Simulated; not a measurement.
# Tl2S4In2, r2SCAN: a self-consistent calculation at fixed positions

Program: an electronic-structure code (development build), plane waves with its own PAW datasets. The cell matches entry 1539469 of the Crystallography Open Database, at 1.036 times its volume per atom.

## Input

Lengths are in Å, energies in eV and positions fractional. Keys for the starting density, mixing and convergence are left out.

```yaml
crystal:
  lattice:
    - [3.855162, 0.0, 0.0]
    - [-1.927581, 3.338672, 0.0]
    - [0.0, 0.0, 15.086738]
  atoms:
    - { symbol: Tl, position: [0.3333, 0.6667, 0.5] }
    - { symbol: S, position: [0.0, 0.0, 0.333] }
    - { symbol: S, position: [0.0, 0.0, 0.667] }
    - { symbol: S, position: [0.3333, 0.6667, 0.167] }
    - { symbol: S, position: [0.3334, 0.6667, 0.833] }
    - { symbol: Tl, position: [0.0, 0.0, 0.0] }
    - { symbol: In, position: [0.6667, 0.3333, 0.25] }
    - { symbol: In, position: [0.6666, 0.3333, 0.75] }
kpoints:
  mp_grid: { grid: [5, 5, 2], shift: [0.0, 0.0, 0.0] }
magnetization:
  spin_polarized: false
scf:
  occupations: { method: fermi_dirac }
  lower_state_search: "off"
hamiltonian:
  pseudopotentials: { kind: paw }
  xc: r2scan
basis:
  ecutwfc: 500
```

## Result

- Free energy: -37768.9387 eV per cell, -4721.1173 eV per atom (its zero depends on the PAW datasets)
- Energy extrapolated to zero smearing: -37768.9384 eV per cell
- Valence electrons: 76
- k-points at the start of the run: 26
- Spin: not polarised

Electrons near each atom are the smooth valence density's integral over a sphere (radii in Å: Tl 1.40, S 1.32, In 1.40). The spheres may overlap, only waves up to 11 Å⁻¹ are summed, and the values aren't ionic charges.

| Atom | Electrons |
|---|---|
| Tl 1 | 11.13 |
| S 2 | 5.41 |
| S 3 | 5.41 |
| S 4 | 5.41 |
| S 5 | 5.41 |
| Tl 6 | 11.13 |
| In 7 | 11.51 |
| In 8 | 11.51 |

Long-wave Fourier components of the smooth valence density, as the integral over the cell of the density times exp(-iG·r), in electrons:

| h k l | d, Å | Re | Im |
|---|---|---|---|
| 0 0 2 | 7.543 | -11.1 | 0.00 |
| 0 0 4 | 3.772 | 27.4 | 0.00 |
| 0 1 0 | 3.339 | -1.14 | -1.99 |
| 1 0 0 | 3.339 | -1.15 | 1.99 |
| 1 -1 0 | 3.339 | -1.15 | -1.99 |
| 0 1 1 | 3.260 | 6.68 | -3.85 |
| 0 1 -1 | 3.260 | 6.68 | -3.85 |
| 1 0 1 | 3.260 | 6.68 | 3.85 |
| 1 0 -1 | 3.260 | 6.67 | 3.86 |
| 1 -1 1 | 3.260 | 6.68 | -3.85 |
| 1 -1 -1 | 3.260 | 6.68 | -3.86 |
| 0 1 2 | 3.053 | 9.80 | 17.0 |
| 0 1 -2 | 3.053 | 9.80 | 17.0 |
| 1 0 2 | 3.053 | 9.80 | -17.0 |

This state isn't known to be the ground state.
